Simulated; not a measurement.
# YbNi3B2, PBE: a self-consistent calculation at fixed positions

Program: an electronic-structure code (development build), plane waves with its own PAW datasets. The cell is a known structure type with other elements put in, at an estimated volume. It was generated, and needn't be a real material.

## Input

Lengths are in Å, energies in eV and positions fractional. Keys for the starting density, mixing and convergence are left out.

```yaml
crystal:
  lattice:
    - [4.966468, 0.0, 0.0]
    - [-2.483234, 4.301092, 0.0]
    - [0.0, 0.0, 2.991955]
  atoms:
    - { symbol: Yb, position: [0.0, 0.0, 0.0] }
    - { symbol: Ni, position: [0.5, 0.0, 0.5] }
    - { symbol: Ni, position: [0.5, 0.5, 0.5] }
    - { symbol: Ni, position: [0.0, 0.5, 0.5] }
    - { symbol: B, position: [0.3333, 0.6667, 0.0] }
    - { symbol: B, position: [0.6666, 0.3333, 0.0] }
kpoints:
  mp_grid: { grid: [4, 4, 6], shift: [0.0, 0.0, 0.5] }
magnetization:
  spin_polarized: false
scf:
  occupations: { method: fermi_dirac, width: 0.0134 }
  lower_state_search: "off"
hamiltonian:
  pseudopotentials: { kind: paw }
  xc: pbe
basis:
  ecutwfc: 420
```

## Result

- Free energy: -31628.2450 eV per cell, -5271.3742 eV per atom (its zero depends on the PAW datasets)
- Energy extrapolated to zero smearing: -31628.2420 eV per cell
- Valence electrons: 84
- k-points at the start of the run: 21
- Spin: not polarised

Electrons near each atom are the smooth valence density's integral over a sphere (radii in Å: Yb 1.40, Ni 1.38, B 1.15). The spheres may overlap, only waves up to 11 Å⁻¹ are summed, and the values aren't ionic charges.

| Atom | Electrons |
|---|---|
| Yb 1 | 22.20 |
| Ni 2 | 18.40 |
| Ni 3 | 18.40 |
| Ni 4 | 18.40 |
| B 5 | 3.02 |
| B 6 | 3.02 |

Long-wave Fourier components of the smooth valence density, as its integral over the cell times exp(-iG·r), in electrons:

| h k l | d, Å | Re | Im |
|---|---|---|---|
| 0 1 0 | 4.301 | 1.91 | 0.00 |
| 1 0 0 | 4.301 | 1.91 | 0.00 |
| 1 -1 0 | 4.301 | 1.91 | 0.00 |
| 0 0 1 | 2.992 | -21.6 | 0.00 |
| 1 1 0 | 2.483 | 4.00 | 0.00 |
| 1 -2 0 | 2.483 | 4.00 | 0.00 |
| 2 -1 0 | 2.483 | 4.00 | 0.00 |
| 0 1 1 | 2.456 | 25.6 | 0.00 |
| 0 1 -1 | 2.456 | 25.6 | 0.00 |
| 1 0 1 | 2.456 | 25.6 | 0.00 |
| 1 0 -1 | 2.456 | 25.6 | 0.00 |
| 1 -1 1 | 2.456 | 25.6 | 0.00 |
| 1 -1 -1 | 2.456 | 25.6 | 0.00 |
| 0 2 0 | 2.151 | 45.3 | 0.00 |

This state isn't known to be the ground state.
